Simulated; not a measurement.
# As4CsClO6, PBE: a self-consistent calculation at fixed positions

Program: an electronic-structure code (development build), plane waves with its own PAW datasets. The cell is a known structure type with other elements put in, then strained and with its atoms displaced. It was generated, and needn't be a real material.

## Input

Lengths are in Å, energies in eV and positions fractional. Keys for the starting density, mixing and convergence are left out.

```yaml
crystal:
  lattice:
    - [5.275684, -0.023905, 0.009626]
    - [-2.658544, 4.608808, 0.015929]
    - [0.016298, 0.040554, 8.942325]
  atoms:
    - { symbol: As, position: [0.330645, 0.667346, 0.285885] }
    - { symbol: As, position: [0.657431, 0.324457, 0.294437] }
    - { symbol: As, position: [0.336331, 0.678126, 0.706065] }
    - { symbol: As, position: [0.672272, 0.329885, 0.704647] }
    - { symbol: Cs, position: [0.999237, 0.987593, 0.000374] }
    - { symbol: Cl, position: [0.997818, 0.000909, 0.500317] }
    - { symbol: O, position: [0.503458, 0.505142, 0.183597] }
    - { symbol: O, position: [0.001003, 0.488933, 0.190035] }
    - { symbol: O, position: [0.509461, 0.997442, 0.187126] }
    - { symbol: O, position: [0.500001, 0.504934, 0.808942] }
    - { symbol: O, position: [0.499076, 0.997495, 0.812224] }
    - { symbol: O, position: [0.9966, 0.506635, 0.815085] }
kpoints:
  mp_grid: { grid: [4, 4, 2], shift: [0.0, 0.0, 0.0] }
magnetization:
  spin_polarized: false
scf:
  occupations: { method: fermi_dirac }
  lower_state_search: "off"
hamiltonian:
  pseudopotentials: { kind: paw }
  xc: pbe
basis:
  ecutwfc: 420
```

## Result

- Free energy: -29579.9812 eV per cell, -2464.9984 eV per atom (its zero depends on the PAW datasets)
- Energy extrapolated to zero smearing: -29579.9812 eV per cell
- Valence electrons: 112
- k-points at the start of the run: 20
- Spin: not polarised

Electrons near each atom are the smooth valence density's integral over a sphere (radii in Å: As 1.40, Cs 1.40, Cl 1.28, O 0.95). The spheres may overlap, only waves up to 11 Å⁻¹ are summed, and the values aren't ionic charges.

| Atom | Electrons |
|---|---|
| As 1 | 15.44 |
| As 2 | 14.95 |
| As 3 | 15.15 |
| As 4 | 15.00 |
| Cs 5 | 6.71 |
| Cl 6 | 6.15 |
| O 7 | 5.79 |
| O 8 | 5.83 |
| O 9 | 5.84 |
| O 10 | 5.77 |
| O 11 | 5.83 |
| O 12 | 5.79 |

Long-wave Fourier components of the smooth valence density, as its integral over the cell times exp(-iG·r), in electrons:

| h k l | d, Å | Re | Im |
|---|---|---|---|
| 0 0 1 | 8.942 | -0.24 | -0.15 |
| 0 1 0 | 4.597 | -22.5 | 0.77 |
| 1 -1 0 | 4.594 | -25.4 | 0.37 |
| 1 0 0 | 4.558 | -24.3 | 0.40 |
| 0 0 2 | 4.471 | -52.7 | -1.33 |
| 0 1 1 | 4.103 | 0.81 | 1.50 |
| 1 -1 -1 | 4.088 | 1.72 | 1.06 |
| 1 -1 1 | 4.084 | 3.43 | -0.23 |
| 1 0 1 | 4.074 | 1.70 | 0.07 |
| 0 1 -1 | 4.073 | 2.66 | 0.74 |
| 1 0 -1 | 4.048 | 2.81 | -0.85 |
| 0 1 2 | 3.220 | 30.9 | -0.17 |
| 1 -1 -2 | 3.206 | 30.9 | -1.55 |
| 1 0 2 | 3.204 | 31.4 | 1.14 |

This state isn't known to be the ground state.
